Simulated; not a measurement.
# Tl2Ba3Br2Si5, PBE: a self-consistent calculation at fixed positions

Program: an electronic-structure code (development build), plane waves with its own PAW datasets. The cell is a known structure type with other elements put in, then strained and with its atoms displaced. It was generated, and needn't be a real material.

## Input

Lengths are in Å, energies in eV and positions fractional. Keys for the starting density, mixing and convergence are left out.

```yaml
crystal:
  lattice:
    - [-0.086849, 4.638934, -0.014413]
    - [4.766737, -0.086849, 0.106313]
    - [2.029956, 2.318067, -13.245709]
  atoms:
    - { symbol: Tl, position: [0.562727, 0.517043, 0.852931] }
    - { symbol: Tl, position: [0.480472, 0.450591, 0.159703] }
    - { symbol: Ba, position: [0.980124, 0.987428, 0.014835] }
    - { symbol: Ba, position: [0.138218, 0.161661, 0.695351] }
    - { symbol: Ba, position: [0.849798, 0.852383, 0.336608] }
    - { symbol: Br, position: [0.752611, 0.704892, 0.572426] }
    - { symbol: Br, position: [0.287026, 0.331805, 0.406401] }
    - { symbol: Si, position: [0.47505, 0.51686, 0.000707] }
    - { symbol: Si, position: [0.566571, 0.091345, 0.825379] }
    - { symbol: Si, position: [0.1258, 0.638227, 0.820795] }
    - { symbol: Si, position: [0.441068, 0.975415, 0.18857] }
    - { symbol: Si, position: [0.934474, 0.360601, 0.191493] }
kpoints:
  mp_grid: { grid: [4, 4, 2], shift: [0.5, 0.5, 0.5] }
magnetization:
  spin_polarized: false
scf:
  occupations: { method: fermi_dirac }
  lower_state_search: "off"
hamiltonian:
  pseudopotentials: { kind: paw }
  xc: pbe
basis:
  ecutwfc: 420
```

## Result

- Free energy: -49472.3422 eV per cell, -4122.6952 eV per atom (its zero depends on the PAW datasets)
- Energy extrapolated to zero smearing: -49472.2532 eV per cell
- Valence electrons: 90
- k-points at the start of the run: 16
- Spin: not polarised

Electrons near each atom are the smooth valence density's integral over a sphere (radii in Å: Tl 1.40, Ba 1.40, Br 1.40, Si 1.40). The spheres may overlap, only waves up to 11 Å⁻¹ are summed, and the values aren't ionic charges.

| Atom | Electrons |
|---|---|
| Tl 1 | 12.35 |
| Tl 2 | 12.14 |
| Ba 3 | 7.49 |
| Ba 4 | 7.51 |
| Ba 5 | 7.46 |
| Br 6 | 6.07 |
| Br 7 | 6.08 |
| Si 8 | 4.39 |
| Si 9 | 3.78 |
| Si 10 | 3.60 |
| Si 11 | 3.57 |
| Si 12 | 3.57 |

Long-wave Fourier components of the smooth valence density, as its integral over the cell times exp(-iG·r), in electrons:

| h k l | d, Å | Re | Im |
|---|---|---|---|
| 0 0 1 | 13.281 | 13.8 | -1.67 |
| 0 0 2 | 6.641 | -9.00 | 2.55 |
| 0 1 0 | 4.723 | -10.7 | -1.98 |
| 0 1 1 | 4.649 | -6.64 | -2.22 |
| 1 0 1 | 4.571 | -8.76 | 1.59 |
| 1 0 0 | 4.564 | -8.79 | 2.70 |
| 0 0 3 | 4.427 | -8.08 | -1.77 |
| 0 1 -1 | 4.275 | -5.13 | -1.77 |
| 1 0 2 | 4.116 | 2.33 | 0.87 |
| 0 1 2 | 4.116 | -0.93 | 2.95 |
| 1 0 -1 | 4.099 | -9.03 | -0.90 |
| 0 1 -2 | 3.628 | 6.84 | 5.91 |
| 1 0 3 | 3.502 | 12.5 | -5.44 |
| 1 0 -2 | 3.485 | 6.76 | 3.25 |

This state isn't known to be the ground state.
